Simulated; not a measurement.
# Ba2Na2O6B2, PBE: a self-consistent calculation at fixed positions

Program: an electronic-structure code (development build), plane waves with its own PAW datasets. The cell matches entry 2003991 of the Crystallography Open Database, at 1.048 times its volume per atom.

## Input

Lengths are in Å, energies in eV and positions fractional. Keys for the starting density, mixing and convergence are left out.

```yaml
crystal:
  lattice:
    - [4.856285, 2.822547, 0.0]
    - [4.856285, -2.822547, 0.0]
    - [0.9657, 0.0, -6.202229]
  atoms:
    - { symbol: Ba, position: [0.6666, 0.6666, 0.2564] }
    - { symbol: Ba, position: [0.3334, 0.3334, 0.7436] }
    - { symbol: Na, position: [0.0, 0.0, 0.0] }
    - { symbol: Na, position: [0.0, 0.0, 0.5] }
    - { symbol: O, position: [0.7977, 0.7977, 0.822] }
    - { symbol: O, position: [0.2023, 0.2023, 0.178] }
    - { symbol: O, position: [0.8153, 0.3893, 0.709] }
    - { symbol: O, position: [0.6107, 0.1847, 0.291] }
    - { symbol: O, position: [0.1847, 0.6107, 0.291] }
    - { symbol: O, position: [0.3893, 0.8153, 0.709] }
    - { symbol: B, position: [0.668, 0.668, 0.743] }
    - { symbol: B, position: [0.332, 0.332, 0.257] }
kpoints:
  mp_grid: { grid: [4, 4, 3], shift: [0.0, 0.0, 0.5] }
magnetization:
  spin_polarized: false
scf:
  occupations: { method: fermi_dirac }
  lower_state_search: "off"
hamiltonian:
  pseudopotentials: { kind: paw }
  xc: pbe
basis:
  ecutwfc: 420
```

## Result

- Free energy: -18603.7067 eV per cell, -1550.3089 eV per atom (its zero depends on the PAW datasets)
- Energy extrapolated to zero smearing: -18603.7067 eV per cell
- Valence electrons: 80
- k-points at the start of the run: 17
- Spin: not polarised

Electrons near each atom are the smooth valence density's integral over a sphere (radii in Å: Ba 1.40, Na 1.40, O 0.95, B 1.15). The spheres may overlap, only waves up to 11 Å⁻¹ are summed, and the values aren't ionic charges.

| Atom | Electrons |
|---|---|
| Ba 1 | 7.38 |
| Ba 2 | 7.38 |
| Na 3 | 8.33 |
| Na 4 | 8.37 |
| O 5 | 5.80 |
| O 6 | 5.80 |
| O 7 | 5.82 |
| O 8 | 5.82 |
| O 9 | 5.82 |
| O 10 | 5.82 |
| B 11 | 5.11 |
| B 12 | 5.11 |

Long-wave Fourier components of the smooth valence density, as the integral over the cell of the density times exp(-iG·r), in electrons:

| h k l | d, Å | Re | Im |
|---|---|---|---|
| 0 0 1 | 6.202 | -1.66 | 0.00 |
| 0 1 0 | 4.866 | 6.46 | 0.00 |
| 1 0 0 | 4.866 | 6.46 | 0.00 |
| 1 1 0 | 4.798 | 4.28 | 0.00 |
| 1 1 1 | 4.114 | 2.76 | 0.00 |
| 0 1 1 | 3.982 | -3.04 | 0.00 |
| 1 0 1 | 3.982 | -3.04 | 0.00 |
| 0 1 -1 | 3.691 | 8.53 | 0.00 |
| 1 0 -1 | 3.691 | 8.53 | 0.00 |
| 1 1 -1 | 3.541 | -13.2 | 0.00 |
| 0 0 2 | 3.101 | -18.5 | 0.00 |
| 1 -1 0 | 2.822 | 14.1 | 0.00 |
| 1 1 2 | 2.809 | 5.34 | 0.00 |
| 1 2 0 | 2.783 | 15.4 | 0.00 |

This state isn't known to be the ground state.
